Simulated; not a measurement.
# Se, a composed functional: a self-consistent calculation at fixed positions

Program: an electronic-structure code (development build), plane waves with its own PAW datasets. The system is an isolated atom, molecule or cluster in a periodic box.

## Input

Lengths are in Å, energies in eV and positions fractional. Keys for the starting density, mixing and convergence are left out.

```yaml
crystal:
  lattice:
    - [11.892666, 0.0, 0.0]
    - [0.0, 11.840234, 0.0]
    - [0.0, 0.0, 8.869453]
  atoms:
    - { symbol: Se, position: [0.641795, 0.288637, 0.398708] }
kpoints:
  mp_grid: { grid: [1, 1, 1], shift: [0.0, 0.0, 0.0] }
magnetization:
  spin_polarized: false
scf:
  occupations: { method: cold, width: 0.1215 }
  lower_state_search: "off"
hamiltonian:
  pseudopotentials: { kind: paw }
  xc:
    exchange: { pbe: { weight: 1.0, kappa: 0.801, mu: 0.198 } }
    correlation: { pbe: { weight: 1.0, beta: 0.0477 } }
basis:
  ecutwfc: 420
```

## Result

- Free energy: -5460.2781 eV per cell, -5460.2781 eV per atom (its zero depends on the PAW datasets)
- Energy extrapolated to zero smearing: -5460.2484 eV per cell
- Valence electrons: 16
- k-points at the start of the run: 1
- Spin: not polarised

Electrons near each atom are the smooth valence density's integral over a sphere (radii in Å: Se 1.40). The spheres may overlap, only waves up to 11 Å⁻¹ are summed, and the values aren't ionic charges.

| Atom | Electrons |
|---|---|
| Se 1 | 14.45 |

Long-wave Fourier components of the smooth valence density, as its integral over the cell times exp(-iG·r), in electrons:

| h k l | d, Å | Re | Im |
|---|---|---|---|
| 1 0 0 | 11.893 | -9.75 | 12.1 |
| 0 1 0 | 11.840 | -3.73 | -15.1 |
| 0 0 1 | 8.870 | -12.2 | -8.99 |
| 1 1 0 | 8.391 | 13.6 | 6.37 |
| 1 -1 0 | 8.391 | -9.08 | -12.0 |
| 1 0 1 | 7.110 | 14.2 | -3.70 |
| 1 0 -1 | 7.110 | 0.64 | -14.7 |
| 0 1 1 | 7.099 | -5.63 | 13.6 |
| 0 1 -1 | 7.099 | 11.3 | 9.37 |
| 1 1 1 | 6.095 | -6.81 | -12.6 |
| 1 1 -1 | 6.095 | -14.0 | 2.83 |
| 1 -1 1 | 6.095 | 0.17 | 14.3 |
| 1 -1 -1 | 6.095 | 13.7 | 4.03 |
| 2 0 0 | 5.946 | -2.97 | -13.9 |

This state isn't known to be the ground state.
